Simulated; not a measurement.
# Sb3Ti2Cu, PBE: a self-consistent calculation at fixed positions

Program: an electronic-structure code (development build), plane waves with its own PAW datasets. The cell matches entry 1526687 of the Crystallography Open Database, at 1.032 times its volume per atom.

## Input

Lengths are in Å, energies in eV and positions fractional. Keys for the starting density, mixing and convergence are left out.

```yaml
crystal:
  lattice:
    - [3.964648, 0.0, 0.0]
    - [0.0, 3.964648, 0.0]
    - [0.0, 0.0, 8.734491]
  atoms:
    - { symbol: Sb, position: [0.0, 0.5, 0.3835] }
    - { symbol: Sb, position: [0.5, 0.0, 0.6165] }
    - { symbol: Ti, position: [0.0, 0.5, 0.7315] }
    - { symbol: Ti, position: [0.5, 0.0, 0.2685] }
    - { symbol: Sb, position: [0.5, 0.5, 0.0] }
    - { symbol: Cu, position: [0.0, 0.0, 0.0] }
kpoints:
  mp_grid: { grid: [5, 5, 2], shift: [0.0, 0.0, 0.5] }
magnetization:
  spin_polarized: false
scf:
  occupations: { method: fermi_dirac }
  lower_state_search: "off"
hamiltonian:
  pseudopotentials: { kind: paw }
  xc: pbe
basis:
  ecutwfc: 420
```

## Result

- Free energy: -31079.2894 eV per cell, -5179.8816 eV per atom (its zero depends on the PAW datasets)
- Energy extrapolated to zero smearing: -31079.2143 eV per cell
- Valence electrons: 88
- k-points at the start of the run: 6
- Spin: not polarised

Electrons near each atom are the smooth valence density's integral over a sphere (radii in Å: Sb 1.40, Ti 1.40, Cu 1.40). The spheres may overlap, only waves up to 11 Å⁻¹ are summed, and the values aren't ionic charges.

| Atom | Electrons |
|---|---|
| Sb 1 | 13.09 |
| Sb 2 | 13.09 |
| Ti 3 | 10.60 |
| Ti 4 | 10.60 |
| Sb 5 | 13.07 |
| Cu 6 | 18.33 |

Long-wave Fourier components of the smooth valence density, as its integral over the cell times exp(-iG·r), in electrons:

| h k l | d, Å | Re | Im |
|---|---|---|---|
| 0 0 1 | 8.735 | 8.94 | 0.00 |
| 0 0 2 | 4.367 | 12.5 | 0.00 |
| 0 1 0 | 3.965 | 5.33 | 0.00 |
| 1 0 0 | 3.965 | 5.33 | 0.00 |
| 0 1 1 | 3.610 | 5.48 | -2.74 |
| 0 1 -1 | 3.610 | 5.48 | 2.74 |
| 1 0 1 | 3.610 | 5.48 | 2.74 |
| 1 0 -1 | 3.610 | 5.48 | -2.74 |
| 0 1 2 | 2.936 | 5.72 | -14.0 |
| 0 1 -2 | 2.936 | 5.72 | 14.0 |
| 1 0 2 | 2.936 | 5.72 | 14.0 |
| 1 0 -2 | 2.936 | 5.72 | -14.0 |
| 0 0 3 | 2.912 | 38.0 | 0.00 |
| 1 1 0 | 2.803 | -7.89 | 0.00 |

This state isn't known to be the ground state.
